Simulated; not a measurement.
# Mg2Fe4O8, r2SCAN +U: a self-consistent calculation at fixed positions

Program: an electronic-structure code (development build), plane waves with its own PAW datasets. The cell is a slab in vacuum. It was generated, and needn't be a real material.

## Input

Lengths are in Å, energies in eV and positions fractional. Keys for the starting density, mixing and convergence are left out.

```yaml
crystal:
  lattice:
    - [10.085949, 0.0, 0.0]
    - [1.564932, 5.606849, 0.0]
    - [0.0, 0.0, 16.545675]
  atoms:
    - { symbol: Mg, position: [0.230019, 0.120971, 0.075649] }
    - { symbol: Mg, position: [0.590288, 0.951561, 0.11531] }
    - { symbol: Fe, position: [0.685021, 0.403274, 0.018917], spin: 4.0 }
    - { symbol: Fe, position: [0.910034, 0.543773, 0.096577], spin: 4.0 }
    - { symbol: Fe, position: [0.418465, 0.516006, 0.100898], spin: 4.0 }
    - { symbol: Fe, position: [0.914844, 0.049764, 0.103198], spin: 4.0 }
    - { symbol: O, position: [0.770387, 0.850234, 0.133223] }
    - { symbol: O, position: [0.278054, 0.335589, 0.132562] }
    - { symbol: O, position: [0.049253, 0.720553, 0.063229] }
    - { symbol: O, position: [0.272611, 0.84217, 0.130365] }
    - { symbol: O, position: [0.545691, 0.724968, 0.055771] }
    - { symbol: O, position: [0.041826, 0.215513, 0.057563] }
    - { symbol: O, position: [0.550812, 0.22307, 0.061558] }
    - { symbol: O, position: [0.780224, 0.343299, 0.137958] }
kpoints:
  mp_grid: { grid: [2, 3, 1], shift: [0.0, 0.5, 0.0] }
magnetization:
  spin_polarized: true
scf:
  occupations: { method: fermi_dirac }
hamiltonian:
  pseudopotentials: { kind: paw }
  xc: r2scan
  hubbard:
    sites: [{ species: Fe, l: d, u_eff: 5.47 }]
    projectors: all-electron-ortho-atomic
basis:
  ecutwfc: 500
```

## Result

- Free energy: -26329.4546 eV per cell, -1880.6753 eV per atom (its zero depends on the PAW datasets)
- Energy extrapolated to zero smearing: -26329.4055 eV per cell
- Valence electrons: 132
- k-points at the start of the run: 4
- Spin: collinear
- Total spin moment of the cell: about 12.0 μB

Electrons near each atom are the smooth valence density's integral over a sphere (radii in Å: Mg 1.40, Fe 1.40, O 0.95). The spheres may overlap, only waves up to 11 Å⁻¹ are summed, and the values aren't ionic charges. The spin moments are the program's own, from other spheres that don't overlap.

| Atom | Electrons | Spin moment, μB |
|---|---|---|
| Mg 1 | 10.51 | 0.00 |
| Mg 2 | 10.64 | 0.00 |
| Fe 3 | 14.97 | 3.42 |
| Fe 4 | 15.26 | 3.32 |
| Fe 5 | 15.23 | 3.23 |
| Fe 6 | 15.40 | 3.19 |
| O 7 | 5.67 | -0.18 |
| O 8 | 5.56 | -0.50 |
| O 9 | 5.43 | -0.63 |
| O 10 | 5.47 | -0.70 |
| O 11 | 5.67 | -0.10 |
| O 12 | 5.67 | -0.17 |
| O 13 | 5.74 | -0.07 |
| O 14 | 5.58 | -0.15 |

Long-wave Fourier components of the smooth valence density, as the integral over the cell of the density times exp(-iG·r), in electrons:

| h k l | d, Å | Re | Im |
|---|---|---|---|
| 0 0 1 | 16.546 | 108 | -67.3 |
| 1 0 0 | 9.715 | 0.02 | 18.2 |
| 1 0 1 | 8.377 | 5.22 | 13.8 |
| 1 0 -1 | 8.377 | -6.46 | 18.1 |
| 0 0 2 | 8.273 | 49.5 | -103 |
| 1 0 2 | 6.298 | 6.06 | 6.95 |
| 1 0 -2 | 6.298 | -10.7 | 14.2 |
| 0 1 0 | 5.607 | -10.6 | -10.6 |
| 1 1 0 | 5.544 | 12.0 | -7.41 |
| 0 0 3 | 5.515 | -12.0 | -94.0 |
| 0 1 1 | 5.310 | -12.6 | -9.44 |
| 0 1 -1 | 5.310 | -8.76 | -11.1 |
| 1 1 1 | 5.257 | 12.0 | -10.2 |
| 1 1 -1 | 5.257 | 10.9 | -6.12 |

This state isn't known to be the ground state.
